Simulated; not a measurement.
# Pd4O4H4Br4, a composed functional: a self-consistent calculation at fixed positions

Program: an electronic-structure code (development build), plane waves with its own PAW datasets. The cell is a known structure type with other elements put in, then strained and with its atoms displaced. It was generated, and needn't be a real material.

## Input

Lengths are in Å, energies in eV and positions fractional. Keys for the starting density, mixing and convergence are left out.

```yaml
crystal:
  lattice:
    - [9.332666, -0.008861, -0.004949]
    - [-0.003673, 3.880758, 0.004448]
    - [-0.003629, 0.007868, 6.823682]
  atoms:
    - { symbol: Pd, position: [0.073817, 0.247464, 0.795971] }
    - { symbol: Pd, position: [0.420742, 0.242538, 0.299627] }
    - { symbol: Pd, position: [0.579126, 0.772789, 0.715738] }
    - { symbol: Pd, position: [0.911191, 0.743369, 0.201913] }
    - { symbol: O, position: [0.030151, 0.242339, 0.117952] }
    - { symbol: O, position: [0.45245, 0.238679, 0.630379] }
    - { symbol: O, position: [0.543184, 0.773891, 0.380794] }
    - { symbol: O, position: [0.970666, 0.781731, 0.880001] }
    - { symbol: H, position: [0.10136, 0.237912, 0.226655] }
    - { symbol: H, position: [0.392149, 0.25199, 0.726539] }
    - { symbol: H, position: [0.606765, 0.767061, 0.281413] }
    - { symbol: H, position: [0.883167, 0.729656, 0.783316] }
    - { symbol: Br, position: [0.822362, 0.218708, 0.560338] }
    - { symbol: Br, position: [0.682896, 0.223747, 0.068355] }
    - { symbol: Br, position: [0.330179, 0.768834, 0.953143] }
    - { symbol: Br, position: [0.169988, 0.764337, 0.439886] }
kpoints:
  mp_grid: { grid: [2, 5, 3], shift: [0.0, 0.5, 0.0] }
magnetization:
  spin_polarized: false
scf:
  occupations: { method: methfessel_paxton, width: 0.034 }
  lower_state_search: "off"
hamiltonian:
  pseudopotentials: { kind: paw }
  xc: { exchange: r2scan, correlation: pbesol }
total_charge: -1
basis:
  ecutwfc: 500
```

## Result

- Free energy: -41501.6496 eV per cell, -2593.8531 eV per atom (its zero depends on the PAW datasets)
- Energy extrapolated to zero smearing: -41501.6499 eV per cell
- Valence electrons: 129
- k-points at the start of the run: 16
- Spin: not polarised

Electrons near each atom are the smooth valence density's integral over a sphere (radii in Å: Pd 1.40, O 0.95, H 0.66, Br 1.40). The spheres may overlap, only waves up to 11 Å⁻¹ are summed, and the values aren't ionic charges.

| Atom | Electrons |
|---|---|
| Pd 1 | 16.94 |
| Pd 2 | 16.87 |
| Pd 3 | 16.88 |
| Pd 4 | 16.89 |
| O 5 | 5.75 |
| O 6 | 5.87 |
| O 7 | 5.84 |
| O 8 | 5.70 |
| H 9 | 0.99 |
| H 10 | 1.37 |
| H 11 | 1.26 |
| H 12 | 0.84 |
| Br 13 | 6.10 |
| Br 14 | 6.10 |
| Br 15 | 6.09 |
| Br 16 | 6.10 |

Long-wave Fourier components of the smooth valence density, as its integral over the cell times exp(-iG·r), in electrons:

| h k l | d, Å | Re | Im |
|---|---|---|---|
| 1 0 0 | 9.333 | 0.16 | 1.63 |
| 0 0 1 | 6.824 | 1.31 | 0.06 |
| 1 0 -1 | 5.511 | 20.9 | 0.83 |
| 1 0 1 | 5.506 | 22.7 | 1.22 |
| 2 0 0 | 4.666 | 39.5 | 1.91 |
| 0 1 0 | 3.881 | 7.03 | -0.19 |
| 2 0 -1 | 3.854 | -29.5 | -2.49 |
| 2 0 1 | 3.850 | 31.3 | 2.94 |
| 1 -1 0 | 3.586 | 15.4 | 1.68 |
| 1 1 0 | 3.581 | -20.1 | 0.20 |
| 0 0 2 | 3.412 | -33.8 | 1.19 |
| 0 1 1 | 3.377 | -0.21 | 3.17 |
| 0 1 -1 | 3.370 | -0.98 | -0.84 |
| 1 0 -2 | 3.205 | -13.9 | -0.04 |

This state isn't known to be the ground state.
